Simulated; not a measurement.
# Nb, a composed functional: a self-consistent calculation at fixed positions

Program: an electronic-structure code (development build), plane waves with its own PAW datasets. The cell is a known structure type with other elements put in, at an estimated volume. It was generated, and needn't be a real material.

## Input

Lengths are in Å, energies in eV and positions fractional. Keys for the starting density, mixing and convergence are left out.

```yaml
crystal:
  lattice:
    - [-1.530603, 1.530603, 1.530603]
    - [1.530603, -1.530603, 1.530603]
    - [1.530603, 1.530603, -1.530603]
  atoms:
    - { symbol: Nb, position: [0.0, 0.0, 0.0] }
kpoints:
  mp_grid: { grid: [8, 8, 8], shift: [0.0, 0.0, 0.0] }
magnetization:
  spin_polarized: false
scf:
  occupations: { method: fermi_dirac, width: 0.0176 }
  lower_state_search: "off"
hamiltonian:
  pseudopotentials: { kind: paw }
  xc: { exchange: r2scan, correlation: pbesol }
basis:
  ecutwfc: 500
```

## Result

- Free energy: -4570.0178 eV per cell, -4570.0178 eV per atom (its zero depends on the PAW datasets)
- Energy extrapolated to zero smearing: -4570.0167 eV per cell
- Valence electrons: 13
- k-points at the start of the run: 29
- Spin: not polarised

Electrons near each atom are the smooth valence density's integral over a sphere (radii in Å: Nb 1.40). The spheres may overlap, only waves up to 11 Å⁻¹ are summed, and the values aren't ionic charges.

| Atom | Electrons |
|---|---|
| Nb 1 | 12.12 |

Long-wave Fourier components of the smooth valence density, as its integral over the cell times exp(-iG·r), in electrons:

| h k l | d, Å | Re | Im |
|---|---|---|---|
| 0 0 1 | 2.165 | 4.29 | 0.00 |
| 0 1 0 | 2.165 | 4.29 | 0.00 |
| 0 1 -1 | 2.165 | 4.29 | 0.00 |
| 1 0 0 | 2.165 | 4.29 | 0.00 |
| 1 0 -1 | 2.165 | 4.29 | 0.00 |
| 1 -1 0 | 2.165 | 4.29 | 0.00 |
| 1 1 -1 | 1.531 | 1.90 | 0.00 |
| 1 -1 1 | 1.531 | 1.90 | 0.00 |
| 1 -1 -1 | 1.531 | 1.90 | 0.00 |
| 0 1 1 | 1.250 | 0.80 | 0.00 |
| 0 1 -2 | 1.250 | 0.80 | 0.00 |
| 0 2 -1 | 1.250 | 0.80 | 0.00 |
| 1 0 1 | 1.250 | 0.80 | 0.00 |
| 1 0 -2 | 1.250 | 0.80 | 0.00 |

This state isn't known to be the ground state.
